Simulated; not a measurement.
# Pt2Zn3, PBE: a self-consistent calculation at fixed positions

Program: an electronic-structure code (development build), plane waves with its own PAW datasets. The cell is a known structure type with other elements put in, at an estimated volume. It was generated, and needn't be a real material.

## Input

Lengths are in Å, energies in eV and positions fractional. Keys for the starting density, mixing and convergence are left out.

```yaml
crystal:
  lattice:
    - [4.093206, 0.0, 0.0]
    - [-2.046603, 3.544823, 0.0]
    - [0.0, 0.0, 5.014663]
  atoms:
    - { symbol: Pt, position: [0.3333, 0.6667, 0.16] }
    - { symbol: Pt, position: [0.6667, 0.3333, 0.84] }
    - { symbol: Zn, position: [0.0, 0.0, 0.0] }
    - { symbol: Zn, position: [0.3333, 0.6667, 0.633] }
    - { symbol: Zn, position: [0.6667, 0.3333, 0.367] }
kpoints:
  mp_grid: { grid: [5, 5, 4], shift: [0.0, 0.0, 0.0] }
magnetization:
  spin_polarized: false
scf:
  occupations: { method: fermi_dirac }
  lower_state_search: "off"
hamiltonian:
  pseudopotentials: { kind: paw }
  xc: pbe
basis:
  ecutwfc: 420
```

## Result

- Free energy: -35004.5002 eV per cell, -7000.9000 eV per atom (its zero depends on the PAW datasets)
- Energy extrapolated to zero smearing: -35004.4740 eV per cell
- Valence electrons: 72
- k-points at the start of the run: 33
- Spin: not polarised

Electrons near each atom are the smooth valence density's integral over a sphere (radii in Å: Pt 1.40, Zn 1.40). The spheres may overlap, only waves up to 11 Å⁻¹ are summed, and the values aren't ionic charges.

| Atom | Electrons |
|---|---|
| Pt 1 | 17.30 |
| Pt 2 | 17.30 |
| Zn 3 | 11.82 |
| Zn 4 | 11.66 |
| Zn 5 | 11.66 |

Long-wave Fourier components of the smooth valence density, as its integral over the cell times exp(-iG·r), in electrons:

| h k l | d, Å | Re | Im |
|---|---|---|---|
| 0 0 1 | 5.015 | 12.3 | 0.00 |
| 1 0 0 | 3.545 | -12.4 | 0.00 |
| 0 1 0 | 3.545 | -12.4 | 0.00 |
| 1 -1 0 | 3.545 | -12.4 | 0.00 |
| 0 1 1 | 2.895 | 13.0 | 0.00 |
| 0 1 -1 | 2.895 | 3.39 | 0.00 |
| 1 0 1 | 2.895 | 3.39 | 0.00 |
| 1 0 -1 | 2.895 | 13.0 | 0.00 |
| 1 -1 1 | 2.895 | 12.9 | 0.00 |
| 1 -1 -1 | 2.895 | 3.39 | 0.00 |
| 0 0 2 | 2.507 | -1.56 | 0.00 |
| 0 1 2 | 2.047 | 31.5 | 0.00 |
| 0 1 -2 | 2.047 | -11.6 | 0.00 |
| 1 0 2 | 2.047 | -11.6 | 0.00 |

This state isn't known to be the ground state.
